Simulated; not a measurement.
# CaBa3Bi4Zn2, a composed functional: a self-consistent calculation at fixed positions

Program: an electronic-structure code (development build), plane waves with its own PAW datasets. The cell is a crystal's, with a point defect. It was generated, and needn't be a real material.

## Input

Lengths are in Å, energies in eV and positions fractional. Keys for the starting density, mixing and convergence are left out.

```yaml
crystal:
  lattice:
    - [0.018679, -0.016038, 6.919496]
    - [7.105052, -3.541369, 3.486856]
    - [7.126654, 3.62063, -3.449111]
  atoms:
    - { symbol: Ca, position: [0.328079, 0.021808, 0.697435] }
    - { symbol: Ba, position: [0.747915, 0.894442, 0.354767] }
    - { symbol: Ba, position: [0.214707, 0.660824, 0.082763] }
    - { symbol: Ba, position: [0.797347, 0.321243, 0.926633] }
    - { symbol: Bi, position: [0.316522, 0.756623, 0.432216] }
    - { symbol: Bi, position: [0.766267, 0.174117, 0.621452] }
    - { symbol: Bi, position: [0.174536, 0.416632, 0.822115] }
    - { symbol: Bi, position: [0.728892, 0.637433, 0.128871] }
    - { symbol: Zn, position: [0.188722, 0.506586, 0.474579] }
    - { symbol: Zn, position: [0.709751, 0.474634, 0.474715] }
kpoints:
  mp_grid: { grid: [2, 2, 2], shift: [0, 0, 0] }
magnetization:
  spin_polarized: false
scf:
  occupations: { method: cold, width: 0.0209 }
hamiltonian:
  pseudopotentials: { kind: paw }
  xc: { preset: r2scan0, exx: 0.236 }
basis:
  ecutwfc: 500
```

## Result

The hybrid ran on the mesh above. Its free energy and density were then corrected to a 4×3×3 mesh, by adding the change that an r2SCAN run showed between the two meshes.

- Free energy: -76005.2921 eV per cell, -7600.5292 eV per atom (its zero depends on the PAW datasets)
- Valence electrons: 124
- k-points at the start of the run: 8
- Spin: not polarised

Electrons near each atom are the smooth valence density's integral over a sphere (radii in Å: Ca 1.40, Ba 1.40, Bi 1.40, Zn 1.40). The spheres may overlap, only waves up to 11 Å⁻¹ are summed, and the values aren't ionic charges.

| Atom | Electrons |
|---|---|
| Ca 1 | 8.28 |
| Ba 2 | 7.37 |
| Ba 3 | 7.40 |
| Ba 4 | 7.37 |
| Bi 5 | 13.15 |
| Bi 6 | 13.20 |
| Bi 7 | 13.00 |
| Bi 8 | 13.06 |
| Zn 9 | 11.22 |
| Zn 10 | 11.61 |

Long-wave Fourier components of the smooth valence density, as its integral over the cell times exp(-iG·r), in electrons:

| h k l | d, Å | Re | Im |
|---|---|---|---|
| 0 1 1 | 7.115 | 30.9 | 5.65 |
| 0 0 1 | 6.415 | -22.1 | 4.02 |
| 0 1 0 | 6.357 | -27.9 | 6.62 |
| 1 1 0 | 6.236 | 6.06 | -3.99 |
| 1 0 -1 | 6.210 | -3.43 | -3.27 |
| 1 1 -1 | 4.982 | -12.7 | -1.65 |
| 1 0 0 | 4.959 | 1.20 | 2.14 |
| 1 1 1 | 4.091 | -18.3 | -3.88 |
| 1 0 -2 | 4.089 | -18.5 | 0.35 |
| 1 2 0 | 4.074 | 11.7 | -4.02 |
| 1 -1 -1 | 4.046 | 19.8 | 6.11 |
| 0 1 2 | 3.973 | -21.3 | -2.91 |
| 0 2 1 | 3.932 | -18.3 | 4.90 |
| 1 2 1 | 3.922 | 15.0 | 2.87 |

This state isn't known to be the ground state.
